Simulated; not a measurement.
# LuB2Co3, r2SCAN: a self-consistent calculation at fixed positions

Program: an electronic-structure code (development build), plane waves with its own PAW datasets. The cell matches entry 1510620 of the Crystallography Open Database, at 1.045 times its volume per atom.

## Input

Lengths are in Å, energies in eV and positions fractional. Keys for the starting density, mixing and convergence are left out.

```yaml
crystal:
  lattice:
    - [5.032281, 0.0, 0.0]
    - [-2.51614, 4.358083, 0.0]
    - [0.0, 0.0, 3.079849]
  atoms:
    - { symbol: Lu, position: [0.0, 0.0, 0.0] }
    - { symbol: B, position: [0.3333, 0.6667, 0.0] }
    - { symbol: B, position: [0.6666, 0.3333, 0.0] }
    - { symbol: Co, position: [0.5, 0.0, 0.5] }
    - { symbol: Co, position: [0.5, 0.5, 0.5] }
    - { symbol: Co, position: [0.0, 0.5, 0.5] }
kpoints:
  mp_grid: { grid: [4, 4, 6], shift: [0.0, 0.0, 0.5] }
magnetization:
  spin_polarized: false
scf:
  occupations: { method: fermi_dirac }
  lower_state_search: "off"
hamiltonian:
  pseudopotentials: { kind: paw }
  xc: r2scan
basis:
  ecutwfc: 500
```

## Result

- Free energy: -30453.8586 eV per cell, -5075.6431 eV per atom (its zero depends on the PAW datasets)
- Energy extrapolated to zero smearing: -30453.7974 eV per cell
- Valence electrons: 82
- k-points at the start of the run: 21
- Spin: not polarised

Electrons near each atom are the smooth valence density's integral over a sphere (radii in Å: Lu 1.40, B 1.15, Co 1.39). The spheres may overlap, only waves up to 11 Å⁻¹ are summed, and the values aren't ionic charges.

| Atom | Electrons |
|---|---|
| Lu 1 | 22.88 |
| B 2 | 2.90 |
| B 3 | 2.90 |
| Co 4 | 17.25 |
| Co 5 | 17.25 |
| Co 6 | 17.25 |

Long-wave Fourier components of the smooth valence density, as its integral over the cell times exp(-iG·r), in electrons:

| h k l | d, Å | Re | Im |
|---|---|---|---|
| 1 0 0 | 4.358 | 3.77 | 0.00 |
| 1 -1 0 | 4.358 | 3.77 | 0.00 |
| 0 1 0 | 4.358 | 3.77 | 0.00 |
| 0 0 1 | 3.080 | -18.1 | 0.00 |
| 2 -1 0 | 2.516 | 5.74 | 0.00 |
| 1 1 0 | 2.516 | 5.74 | 0.00 |
| 1 -2 0 | 2.516 | 5.74 | 0.00 |
| 1 0 1 | 2.515 | 25.7 | 0.00 |
| 1 0 -1 | 2.515 | 25.7 | 0.00 |
| 1 -1 1 | 2.515 | 25.7 | 0.00 |
| 1 -1 -1 | 2.515 | 25.7 | 0.00 |
| 0 1 1 | 2.515 | 25.7 | 0.00 |
| 0 1 -1 | 2.515 | 25.7 | 0.00 |
| 2 0 0 | 2.179 | 43.6 | 0.00 |

This state isn't known to be the ground state.
